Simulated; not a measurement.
# ClRu3B2, RPBE: a self-consistent calculation at fixed positions

Program: an electronic-structure code (development build), plane waves with its own PAW datasets. The cell is a known structure type with other elements put in, at an estimated volume. It was generated, and needn't be a real material.

## Input

Lengths are in Å, energies in eV and positions fractional. Keys for the starting density, mixing and convergence are left out.

```yaml
crystal:
  lattice:
    - [5.487761, 0.0, 0.0]
    - [-2.74388, 4.752541, 0.0]
    - [0.0, 0.0, 3.012516]
  atoms:
    - { symbol: Cl, position: [0.0, 0.0, 0.0] }
    - { symbol: Ru, position: [0.5, 0.0, 0.5] }
    - { symbol: Ru, position: [0.5, 0.5, 0.5] }
    - { symbol: Ru, position: [0.0, 0.5, 0.5] }
    - { symbol: B, position: [0.3333, 0.6667, 0.0] }
    - { symbol: B, position: [0.6666, 0.3333, 0.0] }
kpoints:
  mp_grid: { grid: [4, 4, 6], shift: [0.0, 0.0, 0.5] }
magnetization:
  spin_polarized: false
scf:
  occupations: { method: fermi_dirac }
  lower_state_search: "off"
hamiltonian:
  pseudopotentials: { kind: paw }
  xc: rpbe
basis:
  ecutwfc: 420
```

## Result

- Free energy: -19051.9430 eV per cell, -3175.3238 eV per atom (its zero depends on the PAW datasets)
- Energy extrapolated to zero smearing: -19051.7949 eV per cell
- Valence electrons: 61
- k-points at the start of the run: 21
- Spin: not polarised

Electrons near each atom are the smooth valence density's integral over a sphere (radii in Å: Cl 1.28, Ru 1.40, B 1.15). The spheres may overlap, only waves up to 11 Å⁻¹ are summed, and the values aren't ionic charges.

| Atom | Electrons |
|---|---|
| Cl 1 | 6.07 |
| Ru 2 | 15.34 |
| Ru 3 | 15.33 |
| Ru 4 | 15.33 |
| B 5 | 3.15 |
| B 6 | 3.15 |

Long-wave Fourier components of the smooth valence density, as its integral over the cell times exp(-iG·r), in electrons:

| h k l | d, Å | Re | Im |
|---|---|---|---|
| 0 1 0 | 4.753 | -9.75 | 0.00 |
| 1 0 0 | 4.753 | -9.76 | 0.00 |
| 1 -1 0 | 4.753 | -9.76 | 0.00 |
| 0 0 1 | 3.013 | -22.6 | 0.00 |
| 1 1 0 | 2.744 | -3.43 | 0.00 |
| 1 -2 0 | 2.744 | -3.43 | 0.00 |
| 2 -1 0 | 2.744 | -3.43 | 0.00 |
| 0 1 1 | 2.544 | 9.73 | 0.00 |
| 0 1 -1 | 2.544 | 9.73 | 0.00 |
| 1 0 1 | 2.544 | 9.73 | 0.00 |
| 1 0 -1 | 2.544 | 9.73 | 0.00 |
| 1 -1 1 | 2.544 | 9.73 | 0.00 |
| 1 -1 -1 | 2.544 | 9.73 | 0.00 |
| 0 2 0 | 2.376 | 23.9 | 0.00 |

This state isn't known to be the ground state.
